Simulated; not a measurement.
# Bi2Gd6V, PBE +U: a self-consistent calculation at fixed positions

Program: an electronic-structure code (development build), plane waves with its own PAW datasets. The cell is a known structure type with other elements put in, at an estimated volume. It was generated, and needn't be a real material.

## Input

Lengths are in Å, energies in eV and positions fractional. Keys for the starting density, mixing and convergence are left out.

```yaml
crystal:
  lattice:
    - [8.44931197, 0.0, 0.0]
    - [-4.22465598, 7.31731898, 0.0]
    - [0.0, 0.0, 4.2852788]
  atoms:
    - { symbol: Bi, position: [0.6667, 0.3333, 0.5], spin: 0.0 }
    - { symbol: Bi, position: [0.3333, 0.6667, 0.5], spin: 0.0 }
    - { symbol: Gd, position: [0.76246, 0.0, 0.5], spin: 7.0 }
    - { symbol: Gd, position: [0.23754, 0.23754, 0.5], spin: 7.0 }
    - { symbol: Gd, position: [0.0, 0.76246, 0.5], spin: 7.0 }
    - { symbol: Gd, position: [0.40148, 0.0, 0.0], spin: 7.0 }
    - { symbol: Gd, position: [0.59852, 0.59852, 0.0], spin: 7.0 }
    - { symbol: Gd, position: [0.0, 0.40148, 0.0], spin: 7.0 }
    - { symbol: V, position: [0.0, 0.0, 0.0], spin: 2.0 }
kpoints:
  mp_grid: { grid: [3, 3, 4], shift: [0.0, 0.0, 0.0] }
magnetization:
  spin_polarized: true
scf:
  occupations: { method: fermi_dirac }
hamiltonian:
  pseudopotentials: { kind: paw }
  xc: pbe
  hubbard:
    projectors: all-electron-ortho-atomic
    sites:
      - { species: Gd, l: f, u_eff: 7.01 }
      - { species: V, l: d, u_eff: 5.45 }
basis:
  ecutwfc: 420
```

## Result

- Free energy: -83697.9267 eV per cell, -9299.7696 eV per atom (its zero depends on the PAW datasets)
- Energy extrapolated to zero smearing: -83697.8187 eV per cell
- Valence electrons: 151
- k-points at the start of the run: 12
- Spin: collinear
- Total spin moment of the cell: about 44.4 μB

Electrons near each atom are the smooth valence density's integral over a sphere (radii in Å: Bi 1.40, Gd 1.40, V 1.40). The spheres may overlap, only waves up to 11 Å⁻¹ are summed, and the values aren't ionic charges. The spin moments are the program's own, from other spheres that don't overlap.

| Atom | Electrons | Spin moment, μB |
|---|---|---|
| Bi 1 | 13.03 | -0.08 |
| Bi 2 | 13.03 | -0.08 |
| Gd 3 | 15.77 | 7.33 |
| Gd 4 | 15.77 | 7.31 |
| Gd 5 | 15.77 | 7.33 |
| Gd 6 | 15.65 | 7.47 |
| Gd 7 | 15.65 | 7.49 |
| Gd 8 | 15.65 | 7.47 |
| V 9 | 12.09 | -2.95 |

Long-wave Fourier components of the smooth valence density, as its integral over the cell times exp(-iG·r), in electrons:

| h k l | d, Å | Re | Im |
|---|---|---|---|
| 0 1 0 | 7.317 | 7.22 | -0.01 |
| 1 0 0 | 7.317 | 7.22 | -0.01 |
| 1 -1 0 | 7.317 | 7.21 | 0.00 |
| 0 0 1 | 4.285 | -11.2 | 0.00 |
| 1 1 0 | 4.225 | 3.47 | -3.48 |
| 1 -2 0 | 4.225 | 3.47 | -3.46 |
| 2 -1 0 | 4.225 | 3.47 | 3.46 |
| 0 1 1 | 3.698 | -2.49 | -0.01 |
| 0 1 -1 | 3.698 | -2.49 | -0.01 |
| 1 0 1 | 3.698 | -2.49 | -0.01 |
| 1 0 -1 | 3.698 | -2.49 | -0.01 |
| 1 -1 1 | 3.698 | -2.48 | 0.00 |
| 1 -1 -1 | 3.698 | -2.48 | 0.00 |
| 0 2 0 | 3.659 | 7.97 | -0.01 |

This state isn't known to be the ground state.
